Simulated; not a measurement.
# Ho2S4Rb2, LDA: a self-consistent calculation at fixed positions

Program: an electronic-structure code (development build), plane waves with its own PAW datasets. The cell matches entry 4030786 of the Crystallography Open Database, at 1.049 times its volume per atom.

## Input

Lengths are in Å, energies in eV and positions fractional. Keys for the starting density, mixing and convergence are left out.

```yaml
crystal:
  lattice:
    - [0.0, 2.36832848, 15.4748149]
    - [-2.0510353, -1.18416424, 15.4748149]
    - [2.0510353, -1.18416424, 15.4748149]
  symmetry: { detect: false, time_reversal: true }
  atoms:
    - { symbol: Ho, position: [0.25, 0.25, 0.25], spin: 4.0 }
    - { symbol: Ho, position: [0.75, 0.75, 0.75], spin: 4.0 }
    - { symbol: S, position: [0.11545, 0.11545, 0.11545] }
    - { symbol: S, position: [0.61545, 0.61545, 0.61545] }
    - { symbol: S, position: [0.38455, 0.38455, 0.38455] }
    - { symbol: S, position: [0.88455, 0.88455, 0.88455] }
    - { symbol: Rb, position: [0.0, 0.0, 0.0] }
    - { symbol: Rb, position: [0.5, 0.5, 0.5] }
kpoints:
  mp_grid: { grid: [5, 5, 5], shift: [0.5, 0.5, 0.5] }
magnetization:
  spin_polarized: true
scf:
  occupations: { method: fermi_dirac, width: 0.0333 }
  lower_state_search: standard
hamiltonian:
  pseudopotentials: { kind: paw }
  xc: lda
basis:
  ecutwfc: 420
```

## Result

- Free energy: -32032.5792 eV per cell, -4004.0724 eV per atom (its zero depends on the PAW datasets)
- Energy extrapolated to zero smearing: -32032.5727 eV per cell
- Valence electrons: 84
- k-points at the start of the run: 63
- Spin: collinear
- Total spin moment of the cell: about 0.0 μB

Electrons near each atom are the smooth valence density's integral over a sphere (radii in Å: Ho 1.40, S 1.32, Rb 1.40). The spheres may overlap, only waves up to 11 Å⁻¹ are summed, and the values aren't ionic charges. The spin moments are the program's own, from other spheres that don't overlap.

| Atom | Electrons | Spin moment, μB |
|---|---|---|
| Ho 1 | 18.78 | 3.75 |
| Ho 2 | 18.78 | -3.75 |
| S 3 | 5.30 | -0.08 |
| S 4 | 5.30 | 0.08 |
| S 5 | 5.30 | -0.08 |
| S 6 | 5.30 | 0.08 |
| Rb 7 | 7.46 | 0.00 |
| Rb 8 | 7.46 | 0.00 |

Long-wave Fourier components of the smooth valence density, as its integral over the cell times exp(-iG·r), in electrons:

| h k l | d, Å | Re | Im |
|---|---|---|---|
| 2 2 2 | 7.737 | -30.6 | 0.00 |
| 4 4 4 | 3.869 | 30.5 | 0.00 |
| 1 0 1 | 3.512 | -17.9 | 0.00 |
| 1 1 0 | 3.512 | -17.9 | 0.00 |
| 0 1 1 | 3.512 | -17.9 | 0.00 |
| 1 1 2 | 3.397 | 26.1 | 0.00 |
| 1 2 1 | 3.397 | 26.1 | 0.00 |
| 2 1 1 | 3.397 | 26.1 | 0.00 |
| 3 2 3 | 3.030 | 45.2 | 0.00 |
| 3 3 2 | 3.030 | 45.2 | 0.00 |
| 2 3 3 | 3.030 | 45.2 | 0.00 |
| 3 3 4 | 2.821 | -12.8 | 0.00 |
| 3 4 3 | 2.821 | -12.8 | 0.00 |
| 4 3 3 | 2.821 | -12.8 | 0.00 |

This state isn't known to be the ground state. An open f shell has many self-consistent states, and a run often ends in a higher one.
